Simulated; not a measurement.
# Cu2O2, PBE: a self-consistent calculation at fixed positions

Program: an electronic-structure code (development build), plane waves with its own PAW datasets. The cell is a known structure type with other elements put in, at an estimated volume. It was generated, and needn't be a real material.

## Input

Lengths are in Å, energies in eV and positions fractional. Keys for the starting density, mixing and convergence are left out.

```yaml
crystal:
  lattice:
    - [4.34491441, 2.17245721, 2.17245721]
    - [2.17245721, 4.34491441, 2.17245721]
    - [2.17245721, 2.17245721, 4.34491441]
  atoms:
    - { symbol: Cu, position: [0.0, 0.0, 0.0], spin: 1.0 }
    - { symbol: Cu, position: [0.5, 0.5, 0.5], spin: 1.0 }
    - { symbol: O, position: [0.25, 0.25, 0.25] }
    - { symbol: O, position: [0.75, 0.75, 0.75] }
kpoints:
  mp_grid: { grid: [7, 7, 7], shift: [0.5, 0.5, 0.5] }
magnetization:
  spin_polarized: true
scf:
  occupations: { method: gaussian, width: 0.014 }
hamiltonian:
  pseudopotentials: { kind: paw }
  xc: pbe
basis:
  ecutwfc: 420
```

## Result

- Free energy: -14381.7345 eV per cell, -3595.4336 eV per atom (its zero depends on the PAW datasets)
- Energy extrapolated to zero smearing: -14381.7344 eV per cell
- Valence electrons: 50
- k-points at the start of the run: 44
- Spin: collinear, with every site's spin moment under 0.01 μB

Electrons near each atom are the smooth valence density's integral over a sphere (radii in Å: Cu 1.40, O 0.95). The spheres may overlap, only waves up to 11 Å⁻¹ are summed, and the values aren't ionic charges.

| Atom | Electrons |
|---|---|
| Cu 1 | 18.45 |
| Cu 2 | 18.45 |
| O 3 | 5.63 |
| O 4 | 5.63 |

Long-wave Fourier components of the smooth valence density, as its integral over the cell times exp(-iG·r), in electrons:

| h k l | d, Å | Re | Im |
|---|---|---|---|
| 2 2 2 | 2.509 | 18.8 | 0.00 |
| 1 0 1 | 2.509 | 18.8 | 0.00 |
| 1 1 0 | 2.509 | 18.8 | 0.00 |
| 0 1 1 | 2.509 | 18.8 | 0.00 |
| 2 1 1 | 2.172 | 30.8 | 0.00 |
| 1 1 2 | 2.172 | 30.8 | 0.00 |
| 1 2 1 | 2.172 | 30.8 | 0.00 |
| 3 2 3 | 1.536 | 21.5 | 0.00 |
| 2 3 3 | 1.536 | 21.5 | 0.00 |
| 3 3 2 | 1.536 | 21.5 | 0.00 |
| 0 1 -1 | 1.536 | 21.5 | 0.00 |
| 1 -1 0 | 1.536 | 21.5 | 0.00 |
| 1 0 -1 | 1.536 | 21.5 | 0.00 |
| 4 3 3 | 1.310 | 12.0 | 0.00 |

This state isn't known to be the ground state.
